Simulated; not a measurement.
# Pb2Ti2O6, r2SCAN +U: a self-consistent calculation at fixed positions

Program: an electronic-structure code (development build), plane waves with its own PAW datasets. The cell matches entry 9011193 of the Crystallography Open Database, at 0.974 times its volume per atom.

## Input

Lengths are in Å, energies in eV and positions fractional. Keys for the starting density, mixing and convergence are left out.

```yaml
crystal:
  lattice:
    - [7.87107054, 0.0, 0.0]
    - [0.0, 3.93553527, 0.0]
    - [0.0, 0.0, 3.93553527]
  atoms:
    - { symbol: Pb, position: [0.0, 0.0, 0.0] }
    - { symbol: Pb, position: [0.5, 0.0, 0.0] }
    - { symbol: Ti, position: [0.25, 0.5, 0.5] }
    - { symbol: Ti, position: [0.75, 0.5, 0.5] }
    - { symbol: O, position: [0.25, 0.5, 0.0] }
    - { symbol: O, position: [0.75, 0.5, 0.0] }
    - { symbol: O, position: [0.25, 0.0, 0.5] }
    - { symbol: O, position: [0.75, 0.0, 0.5] }
    - { symbol: O, position: [0.0, 0.5, 0.5] }
    - { symbol: O, position: [0.5, 0.5, 0.5] }
kpoints:
  mp_grid: { grid: [3, 5, 5], shift: [0.0, 0.0, 0.0] }
magnetization:
  spin_polarized: true
scf:
  occupations: { method: fermi_dirac }
hamiltonian:
  pseudopotentials: { kind: paw }
  xc: r2scan
  hubbard:
    projectors: all-electron-ortho-atomic
    sites: [{ species: Ti, l: d, u: 3.83, j: 0.96 }]
basis:
  ecutwfc: 500
```

## Result

- Free energy: -32266.7562 eV per cell, -3226.6756 eV per atom (its zero depends on the PAW datasets)
- Energy extrapolated to zero smearing: -32266.7562 eV per cell
- Valence electrons: 88
- k-points at the start of the run: 12
- Spin: collinear, with every site's spin moment under 0.01 μB

Electrons near each atom are the smooth valence density's integral over a sphere (radii in Å: Pb 1.40, Ti 1.40, O 0.95). The spheres may overlap, only waves up to 11 Å⁻¹ are summed, and the values aren't ionic charges.

| Atom | Electrons |
|---|---|
| Pb 1 | 11.78 |
| Pb 2 | 11.78 |
| Ti 3 | 11.79 |
| Ti 4 | 11.79 |
| O 5 | 5.75 |
| O 6 | 5.75 |
| O 7 | 5.75 |
| O 8 | 5.75 |
| O 9 | 5.75 |
| O 10 | 5.75 |

Long-wave Fourier components of the smooth valence density, as its integral over the cell times exp(-iG·r), in electrons:

| h k l | d, Å | Re | Im |
|---|---|---|---|
| 0 0 1 | 3.936 | -8.60 | 0.00 |
| 0 1 0 | 3.936 | -8.60 | 0.00 |
| 2 0 0 | 3.936 | -8.60 | 0.00 |
| 0 1 1 | 2.783 | 18.4 | 0.00 |
| 0 1 -1 | 2.783 | 18.4 | 0.00 |
| 2 0 1 | 2.783 | 18.4 | 0.00 |
| 2 0 -1 | 2.783 | 18.4 | 0.00 |
| 2 1 0 | 2.783 | 18.4 | 0.00 |
| 2 -1 0 | 2.783 | 18.4 | 0.00 |
| 2 1 1 | 2.272 | 21.2 | 0.00 |
| 2 1 -1 | 2.272 | 21.2 | 0.00 |
| 2 -1 1 | 2.272 | 21.2 | 0.00 |
| 2 -1 -1 | 2.272 | 21.2 | 0.00 |
| 0 0 2 | 1.968 | 35.6 | 0.00 |

This state isn't known to be the ground state.
